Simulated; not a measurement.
# In5IrYb, a composed functional: a self-consistent calculation at fixed positions

Program: an electronic-structure code (development build), plane waves with its own PAW datasets. The cell is strained, with displaced atoms. It was generated, and needn't be a real material.

## Input

Lengths are in Å, energies in eV and positions fractional. Keys for the starting density, mixing and convergence are left out.

```yaml
crystal:
  lattice:
    - [4.710578, 0.111725, 0.047656]
    - [0.111725, 4.41464, 0.025115]
    - [0.076361, 0.040242, 7.454027]
  atoms:
    - { symbol: In, position: [0.474429, 0.494355, 0.996705] }
    - { symbol: Ir, position: [0.00243, 0.985507, 0.496978] }
    - { symbol: In, position: [0.487067, 0.997533, 0.31449] }
    - { symbol: In, position: [0.032982, 0.462389, 0.273527] }
    - { symbol: In, position: [0.511344, 0.984965, 0.70564] }
    - { symbol: In, position: [0.005045, 0.484739, 0.687404] }
    - { symbol: Yb, position: [0.966301, 0.984072, 0.984969] }
kpoints:
  mp_grid: { grid: [4, 4, 3], shift: [0.0, 0.0, 0.0] }
magnetization:
  spin_polarized: false
scf:
  occupations: { method: gaussian, width: 0.1298 }
  lower_state_search: standard
hamiltonian:
  pseudopotentials: { kind: paw }
  xc: { exchange: r2scan, correlation: pbe }
basis:
  ecutwfc: 500
```

## Result

- Free energy: -53810.1794 eV per cell, -7687.1685 eV per atom (its zero depends on the PAW datasets)
- Energy extrapolated to zero smearing: -53810.1698 eV per cell
- Valence electrons: 106
- k-points at the start of the run: 26
- Spin: not polarised

Electrons near each atom are the smooth valence density's integral over a sphere (radii in Å: In 1.40, Ir 1.40, Yb 1.40). The spheres may overlap, only waves up to 11 Å⁻¹ are summed, and the values aren't ionic charges.

| Atom | Electrons |
|---|---|
| In 1 | 11.54 |
| Ir 2 | 16.14 |
| In 3 | 11.54 |
| In 4 | 11.58 |
| In 5 | 11.55 |
| In 6 | 11.62 |
| Yb 7 | 22.13 |

Long-wave Fourier components of the smooth valence density, as the integral over the cell of the density times exp(-iG·r), in electrons:

| h k l | d, Å | Re | Im |
|---|---|---|---|
| 0 0 1 | 7.453 | 4.26 | 1.78 |
| 1 0 0 | 4.705 | 23.2 | -0.08 |
| 0 1 0 | 4.411 | 23.2 | 0.67 |
| 1 0 1 | 4.015 | -5.40 | 3.70 |
| 1 0 -1 | 3.943 | 1.25 | 2.67 |
| 0 1 1 | 3.813 | -6.32 | 2.83 |
| 0 1 -1 | 3.779 | -2.01 | -1.30 |
| 0 0 2 | 3.726 | 10.5 | 2.34 |
| 1 1 0 | 3.299 | 2.73 | 5.99 |
| 1 -1 0 | 3.142 | 4.34 | 6.92 |
| 1 1 1 | 3.042 | 21.4 | 7.98 |
| 1 1 -1 | 2.993 | 22.7 | 4.73 |
| 1 0 2 | 2.950 | 17.6 | 2.05 |
| 1 -1 1 | 2.902 | 22.6 | 3.86 |

This state isn't known to be the ground state.
